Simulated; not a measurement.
# Sn2YbNi4Li, r2SCAN: a self-consistent calculation at fixed positions

Program: an electronic-structure code (development build), plane waves with its own PAW datasets. The cell is a stack of two films. It was generated, and needn't be a real material.

## Input

Lengths are in Å, energies in eV and positions fractional. Keys for the starting density, mixing and convergence are left out.

```yaml
crystal:
  lattice:
    - [4.318143, 0.040127, 0.035052]
    - [2.124321, -3.640754, 0.007461]
    - [0.063295, 0.020986, 8.2846]
  atoms:
    - { symbol: Sn, position: [0.061354, 0.364567, 0.060333] }
    - { symbol: Yb, position: [0.737398, 0.041359, 0.310573], spin: 1.0 }
    - { symbol: Ni, position: [0.384808, 0.689894, 0.180182], spin: 2.0 }
    - { symbol: Ni, position: [0.060383, 0.38054, 0.440672], spin: 2.0 }
    - { symbol: Ni, position: [0.84006, 0.677453, 0.71937], spin: 2.0 }
    - { symbol: Ni, position: [0.504231, 0.369598, 0.930816], spin: 2.0 }
    - { symbol: Li, position: [0.180495, 0.046655, 0.824996] }
    - { symbol: Sn, position: [0.480283, 0.393433, 0.619526] }
kpoints:
  mp_grid: { grid: [5, 5, 2], shift: [0.0, 0.0, 0.5] }
magnetization:
  spin_polarized: true
scf:
  occupations: { method: fermi_dirac }
hamiltonian:
  pseudopotentials: { kind: paw }
  xc: r2scan
basis:
  ecutwfc: 500
```

## Result

- Free energy: -49468.4274 eV per cell, -6183.5534 eV per atom (its zero depends on the PAW datasets)
- Energy extrapolated to zero smearing: -49468.3040 eV per cell
- Valence electrons: 127
- k-points at the start of the run: 25
- Spin: collinear
- Total spin moment of the cell: about 0.4 μB

Electrons near each atom are the smooth valence density's integral over a sphere (radii in Å: Sn 1.40, Yb 1.40, Ni 1.38, Li 1.40). The spheres may overlap, only waves up to 11 Å⁻¹ are summed, and the values aren't ionic charges. The spin moments are the program's own, from other spheres that don't overlap.

| Atom | Electrons | Spin moment, μB |
|---|---|---|
| Sn 1 | 12.65 | 0.00 |
| Yb 2 | 22.26 | 0.35 |
| Ni 3 | 17.77 | 0.03 |
| Ni 4 | 17.70 | 0.02 |
| Ni 5 | 17.59 | 0.00 |
| Ni 6 | 17.91 | 0.00 |
| Li 7 | 3.22 | 0.00 |
| Sn 8 | 12.52 | 0.00 |

Long-wave Fourier components of the smooth valence density, as its integral over the cell times exp(-iG·r), in electrons:

| h k l | d, Å | Re | Im |
|---|---|---|---|
| 0 0 1 | 8.284 | -0.96 | -12.2 |
| 0 0 2 | 4.142 | -9.89 | 2.40 |
| 1 0 0 | 3.749 | -5.49 | 9.13 |
| 1 1 0 | 3.689 | -3.20 | 18.6 |
| 0 1 0 | 3.660 | -27.1 | -12.2 |
| 1 0 1 | 3.437 | -21.8 | -11.6 |
| 1 0 -1 | 3.395 | -11.1 | -10.1 |
| 1 1 1 | 3.383 | 15.0 | -16.6 |
| 1 1 -1 | 3.356 | 18.5 | 7.35 |
| 0 1 -1 | 3.354 | -3.82 | 20.3 |
| 0 1 1 | 3.342 | -7.93 | -16.2 |
| 1 0 2 | 2.802 | -6.55 | -15.1 |
| 1 1 2 | 2.770 | -19.3 | -11.0 |
| 0 0 3 | 2.761 | 12.6 | -1.55 |

This state isn't known to be the ground state.
